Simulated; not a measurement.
# Cs2Fe4S6, r2SCAN with spin-orbit coupling: a self-consistent calculation at fixed positions

Program: an electronic-structure code (development build), plane waves with its own PAW datasets. The cell is a known structure type with other elements put in, then strained and with its atoms displaced. It was generated, and needn't be a real material.

## Input

Lengths are in Å, energies in eV and positions fractional. Keys for the starting density, mixing and convergence are left out.

```yaml
crystal:
  lattice:
    - [4.813754, 5.72002, 0.148999]
    - [4.677484, -5.608266, -0.098141]
    - [-0.030034, -0.119691, -5.618864]
  atoms:
    - { symbol: Cs, position: [0.660376, 0.309539, 0.737847] }
    - { symbol: Cs, position: [0.340784, 0.666913, 0.254733] }
    - { symbol: Fe, position: [0.84271, 0.838743, 0.988862] }
    - { symbol: Fe, position: [0.143167, 0.149611, 0.501205] }
    - { symbol: Fe, position: [0.155502, 0.145806, 0.982788] }
    - { symbol: Fe, position: [0.849387, 0.852525, 0.481627] }
    - { symbol: S, position: [0.127783, 0.864962, 0.760397] }
    - { symbol: S, position: [0.88428, 0.121335, 0.25976] }
    - { symbol: S, position: [0.601741, 0.832479, 0.754725] }
    - { symbol: S, position: [0.391524, 0.155035, 0.253438] }
    - { symbol: S, position: [0.845449, 0.619978, 0.235797] }
    - { symbol: S, position: [0.163731, 0.397731, 0.756294] }
kpoints:
  mp_grid: { grid: [3, 3, 3], shift: [0.0, 0.5, 0.0] }
magnetization:
  noncollinear: true
  spin_orbit: true
scf:
  occupations: { method: fermi_dirac }
hamiltonian:
  pseudopotentials: { kind: paw_fr }
  xc: r2scan
basis:
  ecutwfc: 500
```

## Result

- Free energy: -34721.5536 eV per cell, -2893.4628 eV per atom (its zero depends on the PAW datasets)
- Energy extrapolated to zero smearing: -34721.3743 eV per cell
- Valence electrons: 118
- k-points at the start of the run: 14
- Spin: spinor wavefunctions, with every site's spin moment under 0.01 μB

Electrons near each atom are the smooth valence density's integral over a sphere (radii in Å: Cs 1.40, Fe 1.40, S 1.32). The spheres may overlap, only waves up to 11 Å⁻¹ are summed, and the values aren't ionic charges.

| Atom | Electrons |
|---|---|
| Cs 1 | 6.69 |
| Cs 2 | 6.70 |
| Fe 3 | 15.84 |
| Fe 4 | 15.61 |
| Fe 5 | 15.66 |
| Fe 6 | 15.66 |
| S 7 | 5.21 |
| S 8 | 5.31 |
| S 9 | 5.29 |
| S 10 | 5.26 |
| S 11 | 5.43 |
| S 12 | 5.30 |

Long-wave Fourier components of the smooth valence density, as the integral over the cell of the density times exp(-iG·r), in electrons:

| h k l | d, Å | Re | Im |
|---|---|---|---|
| 1 0 0 | 7.357 | 31.7 | -0.10 |
| 0 1 0 | 7.189 | 33.2 | 1.21 |
| 1 -1 0 | 5.659 | 52.8 | 0.19 |
| 0 0 1 | 5.615 | -0.02 | 1.01 |
| 1 1 0 | 4.744 | -14.8 | 0.36 |
| 1 0 -1 | 4.542 | -1.20 | -0.48 |
| 0 1 1 | 4.468 | 2.54 | 2.26 |
| 1 0 1 | 4.389 | -0.28 | -0.42 |
| 0 1 -1 | 4.383 | -4.29 | 1.56 |
| 1 -1 -1 | 4.074 | -0.16 | -1.86 |
| 1 -1 1 | 3.903 | 0.62 | -2.53 |
| 2 0 0 | 3.679 | -21.0 | -0.15 |
| 1 1 -1 | 3.642 | -4.15 | -0.19 |
| 1 1 1 | 3.606 | -1.91 | -0.56 |

A later search on this cell and these settings reached a lower state, so the state above isn't the ground state.
